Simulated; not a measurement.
# VO6Rb2, PBE +U: a self-consistent calculation at fixed positions

Program: an electronic-structure code (development build), plane waves with its own PAW datasets. The cell is a known structure type with other elements put in, at an estimated volume. It was generated, and needn't be a real material.

## Input

Lengths are in Å, energies in eV and positions fractional. Keys for the starting density, mixing and convergence are left out.

```yaml
crystal:
  lattice:
    - [2.924153, 5.064778, 0.0]
    - [-2.924153, 5.064778, 0.0]
    - [0.0, 0.0, 4.624582]
  symmetry: { detect: false, time_reversal: true }
  atoms:
    - { symbol: V, position: [0.0, 0.0, 0.0], spin: 2.0 }
    - { symbol: O, position: [0.156, 0.688, 0.202] }
    - { symbol: O, position: [0.156, 0.156, 0.202] }
    - { symbol: O, position: [0.688, 0.156, 0.202] }
    - { symbol: O, position: [0.844, 0.312, 0.798] }
    - { symbol: O, position: [0.312, 0.844, 0.798] }
    - { symbol: O, position: [0.844, 0.844, 0.798] }
    - { symbol: Rb, position: [0.33333, 0.33334, 0.669] }
    - { symbol: Rb, position: [0.66667, 0.66666, 0.331] }
kpoints:
  mp_grid: { grid: [4, 4, 4], shift: [0.0, 0.0, 0.5] }
magnetization:
  spin_polarized: true
scf:
  occupations: { method: fermi_dirac, width: 0.039 }
  lower_state_search: "off"
hamiltonian:
  pseudopotentials: { kind: paw }
  xc: pbe
  hubbard:
    projectors: all-electron-ortho-atomic
    sites: [{ l: d, u_eff: 4.19, site: 0 }]
    double_counting: amf
basis:
  ecutwfc: 420
```

## Result

- Free energy: -12845.3149 eV per cell, -1427.2572 eV per atom (its zero depends on the PAW datasets)
- Energy extrapolated to zero smearing: -12845.3058 eV per cell
- Valence electrons: 67
- k-points at the start of the run: 32
- Spin: collinear
- Total spin moment of the cell: about -5.0 μB

Electrons near each atom are the smooth valence density's integral over a sphere (radii in Å: V 1.40, O 0.95, Rb 1.40). The spheres may overlap, only waves up to 11 Å⁻¹ are summed, and the values aren't ionic charges. The spin moments are the program's own, from other spheres that don't overlap.

| Atom | Electrons | Spin moment, μB |
|---|---|---|
| V 1 | 14.42 | 0.29 |
| O 2 | 5.44 | -0.75 |
| O 3 | 5.44 | -0.75 |
| O 4 | 5.44 | -0.75 |
| O 5 | 5.44 | -0.75 |
| O 6 | 5.44 | -0.75 |
| O 7 | 5.44 | -0.75 |
| Rb 8 | 7.49 | -0.01 |
| Rb 9 | 7.49 | -0.01 |

Eigenvalues of the Hubbard occupation matrices (spin up; spin down):

- V 1 3d: 0.34 0.34 0.34 0.42 0.42; 0.20 0.21 0.21 0.38 0.38

Long-wave Fourier components of the smooth valence density, as its integral over the cell times exp(-iG·r), in electrons:

| h k l | d, Å | Re | Im |
|---|---|---|---|
| 1 0 0 | 5.065 | 12.0 | 0.00 |
| 0 1 0 | 5.065 | 12.0 | 0.00 |
| 1 1 0 | 5.065 | 12.0 | 0.00 |
| 0 0 1 | 4.625 | 13.7 | 0.00 |
| 0 1 1 | 3.415 | 13.9 | 0.00 |
| 0 1 -1 | 3.415 | 12.6 | 0.00 |
| 1 0 1 | 3.415 | 13.9 | 0.00 |
| 1 0 -1 | 3.415 | 12.6 | 0.00 |
| 1 1 1 | 3.415 | 12.6 | 0.00 |
| 1 1 -1 | 3.415 | 13.9 | 0.00 |
| 1 -1 0 | 2.924 | 7.93 | 0.00 |
| 1 2 0 | 2.924 | 7.93 | 0.00 |
| 2 1 0 | 2.924 | 7.93 | 0.00 |
| 2 0 0 | 2.532 | -7.39 | 0.00 |

This state isn't known to be the ground state.
